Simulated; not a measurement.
# Se2Si2Hf2, RPBE: a self-consistent calculation at fixed positions

Program: an electronic-structure code (development build), plane waves with its own PAW datasets. The cell is a known structure type with other elements put in, at an estimated volume. It was generated, and needn't be a real material.

## Input

Lengths are in Å, energies in eV and positions fractional. Keys for the starting density, mixing and convergence are left out.

```yaml
crystal:
  lattice:
    - [3.706315, 0.0, 0.0]
    - [0.0, 3.706315, 0.0]
    - [0.0, 0.0, 8.236255]
  atoms:
    - { symbol: Se, position: [0.0, 0.5, 0.618] }
    - { symbol: Se, position: [0.5, 0.0, 0.382] }
    - { symbol: Si, position: [0.0, 0.0, 0.0] }
    - { symbol: Si, position: [0.5, 0.5, 0.0] }
    - { symbol: Hf, position: [0.0, 0.5, 0.267] }
    - { symbol: Hf, position: [0.5, 0.0, 0.733] }
kpoints:
  mp_grid: { grid: [5, 5, 3], shift: [0.0, 0.0, 0.0] }
magnetization:
  spin_polarized: false
scf:
  occupations: { method: fermi_dirac }
  lower_state_search: "off"
hamiltonian:
  pseudopotentials: { kind: paw }
  xc: rpbe
basis:
  ecutwfc: 420
```

## Result

- Free energy: -43701.0421 eV per cell, -7283.5070 eV per atom (its zero depends on the PAW datasets)
- Energy extrapolated to zero smearing: -43701.0082 eV per cell
- Valence electrons: 92
- k-points at the start of the run: 12
- Spin: not polarised

Electrons near each atom are the smooth valence density's integral over a sphere (radii in Å: Se 1.40, Si 1.40, Hf 1.40). The spheres may overlap, only waves up to 11 Å⁻¹ are summed, and the values aren't ionic charges.

| Atom | Electrons |
|---|---|
| Se 1 | 15.22 |
| Se 2 | 15.22 |
| Si 3 | 3.41 |
| Si 4 | 3.41 |
| Hf 5 | 23.90 |
| Hf 6 | 23.90 |

Long-wave Fourier components of the smooth valence density, as its integral over the cell times exp(-iG·r), in electrons:

| h k l | d, Å | Re | Im |
|---|---|---|---|
| 0 0 1 | 8.236 | -20.6 | 0.00 |
| 0 0 2 | 4.118 | -33.7 | 0.00 |
| 0 1 1 | 3.380 | 0.00 | 21.3 |
| 0 1 -1 | 3.380 | 0.00 | -21.3 |
| 1 0 1 | 3.380 | 0.00 | -21.3 |
| 1 0 -1 | 3.380 | 0.00 | 21.3 |
| 0 1 2 | 2.755 | 0.00 | 13.6 |
| 0 1 -2 | 2.755 | 0.00 | -13.6 |
| 1 0 2 | 2.755 | 0.00 | -13.6 |
| 1 0 -2 | 2.755 | 0.00 | 13.6 |
| 0 0 3 | 2.745 | 24.0 | 0.00 |
| 1 1 0 | 2.621 | -50.0 | 0.00 |
| 1 -1 0 | 2.621 | -50.0 | 0.00 |
| 1 1 1 | 2.497 | 18.3 | 0.00 |

This state isn't known to be the ground state.
